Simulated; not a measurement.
# Be2Cu2O6, LDA +U: a self-consistent calculation at fixed positions

Program: an electronic-structure code (development build), plane waves with its own PAW datasets. The cell is a known structure type with other elements put in, at an estimated volume. It was generated, and needn't be a real material.

## Input

Lengths are in Å, energies in eV and positions fractional. Keys for the starting density, mixing and convergence are left out.

```yaml
crystal:
  lattice:
    - [3.41162867, 0.0, 0.0]
    - [0.0, 3.41162867, 0.0]
    - [0.0, 0.0, 7.19410011]
  atoms:
    - { symbol: Be, position: [0.0, 0.0, 0.0] }
    - { symbol: Be, position: [0.0, 0.0, 0.5] }
    - { symbol: Cu, position: [0.5, 0.5, 0.26735], spin: 0.24 }
    - { symbol: Cu, position: [0.5, 0.5, 0.76735], spin: 0.24 }
    - { symbol: O, position: [0.5, 0.5, 0.051] }
    - { symbol: O, position: [0.5, 0.5, 0.551] }
    - { symbol: O, position: [0.5, 0.0, 0.3025] }
    - { symbol: O, position: [0.5, 0.0, 0.8025] }
    - { symbol: O, position: [0.0, 0.5, 0.3025] }
    - { symbol: O, position: [0.0, 0.5, 0.8025] }
kpoints:
  mp_grid: { grid: [5, 5, 3], shift: [0.5, 0.5, 0.0] }
magnetization:
  spin_polarized: true
scf:
  occupations: { method: fermi_dirac }
hamiltonian:
  pseudopotentials: { kind: paw }
  xc: lda
  hubbard:
    projectors: all-electron-ortho-atomic
    sites:
      - { species: Cu, l: d, u_eff: 4.99 }
      - { species: O, l: p, u_eff: 0.0 }
    v: [{ species: [Cu, O], l: [d, p], v: 1.11, r_cut: 1.868 }]
basis:
  ecutwfc: 420
```

## Result

- Free energy: -16599.3190 eV per cell, -1659.9319 eV per atom (its zero depends on the PAW datasets)
- Valence electrons: 78
- Spin: collinear
- Total spin moment of the cell: about 0.9 μB

Electrons near each atom are the smooth valence density's integral over a sphere (radii in Å: Be 1.31, Cu 1.40, O 0.95). The spheres may overlap, only waves up to 11 Å⁻¹ are summed, and the values aren't ionic charges. The spin moments are the program's own, from other spheres that don't overlap.

| Atom | Electrons | Spin moment, μB |
|---|---|---|
| Be 1 | 1.13 | 0.00 |
| Be 2 | 1.13 | 0.00 |
| Cu 3 | 22.56 | 0.16 |
| Cu 4 | 22.56 | 0.16 |
| O 5 | 5.82 | 0.06 |
| O 6 | 5.82 | 0.06 |
| O 7 | 5.77 | 0.07 |
| O 8 | 5.77 | 0.07 |
| O 9 | 5.77 | 0.07 |
| O 10 | 5.77 | 0.07 |

Long-wave Fourier components of the smooth valence density, as its integral over the cell times exp(-iG·r), in electrons:

| h k l | d, Å | Re | Im |
|---|---|---|---|
| 0 0 2 | 3.597 | -36.5 | 13.0 |
| 0 1 0 | 3.412 | -38.7 | 0.00 |
| 1 0 0 | 3.412 | -38.7 | 0.00 |
| 0 1 2 | 2.475 | 19.4 | -0.76 |
| 0 1 -2 | 2.475 | 19.4 | 0.76 |
| 1 0 2 | 2.475 | 19.4 | -0.76 |
| 1 0 -2 | 2.475 | 19.4 | 0.76 |
| 1 1 0 | 2.412 | 18.1 | 0.00 |
| 1 -1 0 | 2.412 | 18.1 | 0.00 |
| 1 1 2 | 2.003 | -7.85 | -6.01 |
| 1 1 -2 | 2.003 | -7.85 | 6.01 |
| 1 -1 2 | 2.003 | -7.85 | -6.01 |
| 1 -1 -2 | 2.003 | -7.85 | 6.01 |
| 0 0 4 | 1.798 | 22.7 | -23.4 |

This state isn't known to be the ground state.
